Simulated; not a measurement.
# I6Tl2Os2, a composed functional: a self-consistent calculation at fixed positions

Program: an electronic-structure code (development build), plane waves with its own PAW datasets. The cell is a known structure type with other elements put in, then strained and with its atoms displaced. It was generated, and needn't be a real material.

## Input

Lengths are in Å, energies in eV and positions fractional. Keys for the starting density, mixing and convergence are left out.

```yaml
crystal:
  lattice:
    - [4.627823, 0.001224, -0.004537]
    - [2.311942, -7.424472, -0.024391]
    - [0.011632, -0.035245, -11.835152]
  atoms:
    - { symbol: I, position: [0.888734, 0.166126, 0.745869] }
    - { symbol: I, position: [0.10076, 0.85342, 0.2453] }
    - { symbol: Tl, position: [0.180129, 0.509219, 0.737822] }
    - { symbol: Tl, position: [0.763877, 0.497922, 0.237338] }
    - { symbol: I, position: [0.644391, 0.685076, 0.930459] }
    - { symbol: I, position: [0.393735, 0.28805, 0.463114] }
    - { symbol: I, position: [0.347795, 0.276521, 0.062856] }
    - { symbol: I, position: [0.598489, 0.742445, 0.550677] }
    - { symbol: Os, position: [0.00089, 0.018198, 0.004444] }
    - { symbol: Os, position: [0.996671, 0.026808, 0.503222] }
kpoints:
  mp_grid: { grid: [4, 3, 2], shift: [0.0, 0.0, 0.0] }
magnetization:
  spin_polarized: false
scf:
  occupations: { method: fermi_dirac }
  lower_state_search: "off"
hamiltonian:
  pseudopotentials: { kind: paw }
  xc: { exchange: r2scan, correlation: pbesol }
basis:
  ecutwfc: 500
```

## Result

- Free energy: -90988.5919 eV per cell, -9098.8592 eV per atom (its zero depends on the PAW datasets)
- Energy extrapolated to zero smearing: -90988.5804 eV per cell
- Valence electrons: 160
- k-points at the start of the run: 14
- Spin: not polarised

Electrons near each atom are the smooth valence density's integral over a sphere (radii in Å: I 1.40, Tl 1.40, Os 1.40). The spheres may overlap, only waves up to 11 Å⁻¹ are summed, and the values aren't ionic charges.

| Atom | Electrons |
|---|---|
| I 1 | 15.02 |
| I 2 | 15.00 |
| Tl 3 | 11.13 |
| Tl 4 | 11.10 |
| I 5 | 15.02 |
| I 6 | 15.01 |
| I 7 | 15.00 |
| I 8 | 15.02 |
| Os 9 | 14.11 |
| Os 10 | 14.16 |

Long-wave Fourier components of the smooth valence density, as its integral over the cell times exp(-iG·r), in electrons:

| h k l | d, Å | Re | Im |
|---|---|---|---|
| 0 0 1 | 11.835 | -1.45 | 1.92 |
| 0 1 0 | 7.425 | 9.79 | -5.15 |
| 0 1 1 | 6.307 | 1.10 | -2.44 |
| 0 1 -1 | 6.273 | -7.93 | 2.81 |
| 0 0 2 | 5.918 | 21.2 | -7.55 |
| 0 1 2 | 4.641 | 15.0 | -7.84 |
| 0 1 -2 | 4.614 | 25.1 | -2.63 |
| 1 0 0 | 4.419 | 12.7 | 0.82 |
| 1 1 0 | 4.418 | 16.3 | -5.98 |
| 1 1 1 | 4.144 | 2.78 | -6.80 |
| 1 0 1 | 4.140 | -5.31 | 1.71 |
| 1 0 -1 | 4.140 | 16.3 | -0.22 |
| 1 1 -1 | 4.134 | -6.57 | -0.75 |
| 0 0 3 | 3.945 | -8.96 | 2.37 |

This state isn't known to be the ground state.
